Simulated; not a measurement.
# Sm2Cr2Sb4, PBE: a self-consistent calculation at fixed positions

Program: an electronic-structure code (development build), plane waves with its own PAW datasets. The cell is a known structure type with other elements put in, at an estimated volume. It was generated, and needn't be a real material.

## Input

Lengths are in Å, energies in eV and positions fractional. Keys for the starting density, mixing and convergence are left out.

```yaml
crystal:
  lattice:
    - [4.24270015, 0.0, 0.0]
    - [2.12135058, -10.87729189, 0.0]
    - [0.0, 0.0, -4.26554469]
  atoms:
    - { symbol: Sm, position: [0.13863, 0.72274, 0.75] }
    - { symbol: Sm, position: [0.86137, 0.27726, 0.25] }
    - { symbol: Cr, position: [0.1538, 0.0, 0.0] }
    - { symbol: Cr, position: [0.8462, 0.0, 0.5] }
    - { symbol: Sb, position: [0.40698, 0.18604, 0.75] }
    - { symbol: Sb, position: [0.59302, 0.81396, 0.25] }
    - { symbol: Sb, position: [0.75016, 0.49968, 0.75] }
    - { symbol: Sb, position: [0.24984, 0.50032, 0.25] }
kpoints:
  mp_grid: { grid: [4, 2, 4], shift: [0.0, 0.0, 0.5] }
magnetization:
  spin_polarized: true
scf:
  occupations: { method: fermi_dirac }
hamiltonian:
  pseudopotentials: { kind: paw }
  xc: pbe
basis:
  ecutwfc: 420
```

## Result

- Free energy: -49184.0760 eV per cell, -6148.0095 eV per atom (its zero depends on the PAW datasets)
- Energy extrapolated to zero smearing: -49183.8014 eV per cell
- Valence electrons: 120
- k-points at the start of the run: 16 (the crystal's symmetry wasn't imposed)
- Spin: collinear
- Total spin moment of the cell: about 0.0 μB

Electrons near each atom are the smooth valence density's integral over a sphere (radii in Å: Sm 1.40, Cr 1.40, Sb 1.40). The spheres may overlap, only waves up to 11 Å⁻¹ are summed, and the values aren't ionic charges. The spin moments are the program's own, from other spheres that don't overlap.

| Atom | Electrons | Spin moment, μB |
|---|---|---|
| Sm 1 | 13.81 | -5.53 |
| Sm 2 | 13.81 | 5.53 |
| Cr 3 | 13.17 | -2.97 |
| Cr 4 | 13.17 | 2.97 |
| Sb 5 | 13.24 | -0.03 |
| Sb 6 | 13.24 | 0.03 |
| Sb 7 | 13.19 | -0.01 |
| Sb 8 | 13.19 | 0.01 |

Long-wave Fourier components of the smooth valence density, as its integral over the cell times exp(-iG·r), in electrons:

| h k l | d, Å | Re | Im |
|---|---|---|---|
| 0 1 0 | 10.877 | 4.46 | 0.00 |
| 0 2 0 | 5.439 | 7.65 | 0.00 |
| 1 1 0 | 4.164 | 8.58 | 0.00 |
| 1 0 0 | 4.164 | 8.58 | 0.00 |
| 0 1 1 | 3.971 | -1.48 | 0.01 |
| 0 1 -1 | 3.971 | 1.48 | 0.01 |
| 1 2 0 | 3.662 | -2.12 | 0.00 |
| 1 -1 0 | 3.662 | -2.12 | 0.00 |
| 0 3 0 | 3.626 | -8.39 | 0.00 |
| 0 2 1 | 3.356 | 20.4 | 0.01 |
| 0 2 -1 | 3.356 | -20.4 | 0.01 |
| 1 3 0 | 3.038 | 22.3 | 0.00 |
| 1 -2 0 | 3.038 | 22.3 | 0.00 |
| 1 1 1 | 2.980 | -5.25 | -15.4 |

This state isn't known to be the ground state. An open f shell has many self-consistent states, and a run often ends in a higher one.
